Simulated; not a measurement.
# Rb2KF6Ti, BLYP: a self-consistent calculation at fixed positions

Program: an electronic-structure code (development build), plane waves with its own PAW datasets. The cell is a known structure type with other elements put in, at an estimated volume. It was generated, and needn't be a real material.

## Input

Lengths are in Å, energies in eV and positions fractional. Keys for the starting density, mixing and convergence are left out.

```yaml
crystal:
  lattice:
    - [0.0, 4.40764586, 4.40764586]
    - [4.40764586, 0.0, 4.40764586]
    - [4.40764586, 4.40764586, 0.0]
  atoms:
    - { symbol: Rb, position: [0.25, 0.25, 0.25] }
    - { symbol: Rb, position: [0.75, 0.75, 0.75] }
    - { symbol: K, position: [0.5, 0.5, 0.5] }
    - { symbol: F, position: [0.78, 0.22, 0.22] }
    - { symbol: F, position: [0.22, 0.78, 0.22] }
    - { symbol: F, position: [0.22, 0.78, 0.78] }
    - { symbol: F, position: [0.78, 0.22, 0.78] }
    - { symbol: F, position: [0.22, 0.22, 0.78] }
    - { symbol: F, position: [0.78, 0.78, 0.22] }
    - { symbol: Ti, position: [0.0, 0.0, 0.0] }
kpoints:
  mp_grid: { grid: [4, 4, 4], shift: [0.0, 0.0, 0.0] }
magnetization:
  spin_polarized: false
scf:
  occupations: { method: fermi_dirac, width: 0.0137 }
  lower_state_search: "off"
hamiltonian:
  pseudopotentials: { kind: paw }
  xc: blyp
basis:
  ecutwfc: 420
```

## Result

- Free energy: -15487.7425 eV per cell, -1548.7742 eV per atom (its zero depends on the PAW datasets)
- Energy extrapolated to zero smearing: -15487.7323 eV per cell
- Valence electrons: 81
- k-points at the start of the run: 8
- Spin: not polarised

Electrons near each atom are the smooth valence density's integral over a sphere (radii in Å: Rb 1.40, K 1.40, F 0.96, Ti 1.40). The spheres may overlap, only waves up to 11 Å⁻¹ are summed, and the values aren't ionic charges.

| Atom | Electrons |
|---|---|
| Rb 1 | 7.44 |
| Rb 2 | 7.44 |
| K 3 | 7.97 |
| F 4 | 6.74 |
| F 5 | 6.74 |
| F 6 | 6.74 |
| F 7 | 6.74 |
| F 8 | 6.74 |
| F 9 | 6.74 |
| Ti 10 | 11.94 |

Long-wave Fourier components of the smooth valence density, as its integral over the cell times exp(-iG·r), in electrons:

| h k l | d, Å | Re | Im |
|---|---|---|---|
| 0 1 0 | 5.090 | 9.88 | 0.00 |
| 1 0 0 | 5.090 | 9.88 | 0.00 |
| 1 1 1 | 5.090 | 9.88 | 0.00 |
| 0 0 1 | 5.090 | 9.88 | 0.00 |
| 0 1 1 | 4.408 | 17.3 | 0.00 |
| 1 0 1 | 4.408 | 17.3 | 0.00 |
| 1 1 0 | 4.408 | 17.3 | 0.00 |
| 0 1 -1 | 3.117 | 11.7 | 0.00 |
| 1 0 -1 | 3.117 | 11.7 | 0.00 |
| 1 1 2 | 3.117 | 11.7 | 0.00 |
| 1 2 1 | 3.117 | 11.7 | 0.00 |
| 1 -1 0 | 3.117 | 11.7 | 0.00 |
| 2 1 1 | 3.117 | 11.7 | 0.00 |
| 0 2 1 | 2.658 | 0.40 | 0.00 |

This state isn't known to be the ground state.
